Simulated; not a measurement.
# CuMn3N, B3LYP: a self-consistent calculation at fixed positions

Program: an electronic-structure code (development build), plane waves with its own PAW datasets. The cell is a known structure type with other elements put in, then strained and with its atoms displaced. It was generated, and needn't be a real material.

## Input

Lengths are in Å, energies in eV and positions fractional. Keys for the starting density, mixing and convergence are left out.

```yaml
crystal:
  lattice:
    - [3.887712, -0.017022, -0.000649]
    - [-0.017022, 3.911771, 0.001435]
    - [-0.000649, 0.001435, 3.853557]
  atoms:
    - { symbol: Cu, position: [0.996009, 0.023506, 0.001575], spin: 1.0 }
    - { symbol: Mn, position: [0.997249, 0.501627, 0.496954], spin: 4.5 }
    - { symbol: Mn, position: [0.507567, 0.007468, 0.497295], spin: 4.5 }
    - { symbol: Mn, position: [0.484545, 0.512723, 0.985771], spin: 4.5 }
    - { symbol: "N", position: [0.495178, 0.455899, 0.48568], spin: 0.0 }
kpoints:
  mp_grid: { grid: [5, 5, 5], shift: [0, 0, 0] }
magnetization:
  spin_polarized: true
scf:
  occupations: { method: fermi_dirac }
hamiltonian:
  pseudopotentials: { kind: paw }
  xc: b3lyp
basis:
  ecutwfc: 420
```

## Result

- Free energy: -18731.3441 eV per cell, -3746.2688 eV per atom (its zero depends on the PAW datasets)
- Energy extrapolated to zero smearing: -18731.3397 eV per cell
- Valence electrons: 69
- k-points at the start of the run: 63
- Spin: collinear
- Total spin moment of the cell: about 11.0 μB

Electrons near each atom are the smooth valence density's integral over a sphere (radii in Å: Cu 1.40, Mn 1.40, N 1.02). The spheres may overlap, only waves up to 11 Å⁻¹ are summed, and the values aren't ionic charges. The spin moments are the program's own, from other spheres that don't overlap.

| Atom | Electrons | Spin moment, μB |
|---|---|---|
| Cu 1 | 18.74 | 0.02 |
| Mn 2 | 14.86 | 3.28 |
| Mn 3 | 15.04 | 3.01 |
| Mn 4 | 14.86 | 3.27 |
| N 5 | 5.36 | -0.05 |

Long-wave Fourier components of the smooth valence density, as its integral over the cell times exp(-iG·r), in electrons:

| h k l | d, Å | Re | Im |
|---|---|---|---|
| 0 1 0 | 3.912 | 0.34 | -2.97 |
| 1 0 0 | 3.888 | 0.42 | -0.10 |
| 0 0 1 | 3.854 | 0.35 | 0.12 |
| 1 -1 0 | 2.769 | 6.92 | 3.08 |
| 0 1 1 | 2.746 | 6.97 | -0.74 |
| 1 1 0 | 2.745 | 7.14 | 0.31 |
| 0 1 -1 | 2.744 | 7.32 | 0.69 |
| 1 0 -1 | 2.737 | 7.31 | -0.39 |
| 1 0 1 | 2.736 | 7.49 | -1.88 |
| 1 -1 -1 | 2.250 | 35.0 | 3.79 |
| 1 -1 1 | 2.248 | 34.6 | 5.18 |
| 1 1 1 | 2.236 | 34.9 | -2.18 |
| 1 1 -1 | 2.236 | 34.8 | -3.60 |
| 0 2 0 | 1.956 | 34.4 | -4.16 |

This state isn't known to be the ground state.
